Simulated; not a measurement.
# AgHgN3O6, PBE: a self-consistent calculation at fixed positions

Program: an electronic-structure code (development build), plane waves with its own PAW datasets. The cell is a known structure type with other elements put in, then strained and with its atoms displaced. It was generated, and needn't be a real material.

## Input

Lengths are in Å, energies in eV and positions fractional. Keys for the starting density, mixing and convergence are left out.

```yaml
crystal:
  lattice:
    - [5.21421, 0.035234, -0.024462]
    - [0.035234, 5.174664, 0.027219]
    - [-0.024462, 0.027219, 5.189825]
  atoms:
    - { symbol: Ag, position: [0.009234, 0.987599, 0.978786] }
    - { symbol: Hg, position: [0.478535, 0.493705, 0.502222] }
    - { symbol: "N", position: [0.008383, 0.505537, 0.506234] }
    - { symbol: "N", position: [0.51474, 0.00561, 0.487407] }
    - { symbol: "N", position: [0.506675, 0.495883, 0.997834] }
    - { symbol: O, position: [0.992758, 0.21411, 0.49685] }
    - { symbol: O, position: [0.013757, 0.756992, 0.504879] }
    - { symbol: O, position: [0.503387, 0.019768, 0.264876] }
    - { symbol: O, position: [0.503879, 0.996298, 0.764347] }
    - { symbol: O, position: [0.242454, 0.488335, 0.992139] }
    - { symbol: O, position: [0.755418, 0.489508, 0.992669] }
kpoints:
  mp_grid: { grid: [4, 4, 4], shift: [0.5, 0.5, 0.5] }
magnetization:
  spin_polarized: false
scf:
  occupations: { method: gaussian, width: 0.1641 }
  lower_state_search: "off"
hamiltonian:
  pseudopotentials: { kind: paw }
  xc: pbe
basis:
  ecutwfc: 420
```

## Result

- Free energy: -25934.2091 eV per cell, -2357.6554 eV per atom (its zero depends on the PAW datasets)
- Energy extrapolated to zero smearing: -25934.1275 eV per cell
- Valence electrons: 90
- k-points at the start of the run: 32
- Spin: not polarised

Electrons near each atom are the smooth valence density's integral over a sphere (radii in Å: Ag 1.40, Hg 1.40, N 1.02, O 0.95). The spheres may overlap, only waves up to 11 Å⁻¹ are summed, and the values aren't ionic charges.

| Atom | Electrons |
|---|---|
| Ag 1 | 17.70 |
| Hg 2 | 18.58 |
| N 3 | 5.18 |
| N 4 | 5.80 |
| N 5 | 5.41 |
| O 6 | 5.43 |
| O 7 | 5.73 |
| O 8 | 6.05 |
| O 9 | 5.50 |
| O 10 | 5.58 |
| O 11 | 5.72 |

Long-wave Fourier components of the smooth valence density, as its integral over the cell times exp(-iG·r), in electrons:

| h k l | d, Å | Re | Im |
|---|---|---|---|
| 1 0 0 | 5.214 | -3.99 | -2.84 |
| 0 0 1 | 5.189 | -4.88 | 2.95 |
| 0 1 0 | 5.174 | -3.39 | -0.71 |
| 1 1 0 | 3.698 | 17.0 | 4.25 |
| 1 0 -1 | 3.696 | 15.5 | -0.83 |
| 0 1 1 | 3.684 | 13.1 | 1.78 |
| 1 0 1 | 3.661 | 15.8 | 3.34 |
| 1 -1 0 | 3.648 | 15.7 | -0.70 |
| 0 1 -1 | 3.645 | 15.2 | 0.05 |
| 1 1 1 | 3.013 | 7.63 | -1.00 |
| 1 1 -1 | 3.010 | 6.94 | -4.72 |
| 1 -1 -1 | 3.004 | 8.47 | -5.14 |
| 1 -1 1 | 2.965 | 7.95 | -1.39 |
| 2 0 0 | 2.607 | 37.4 | -0.23 |

This state isn't known to be the ground state.
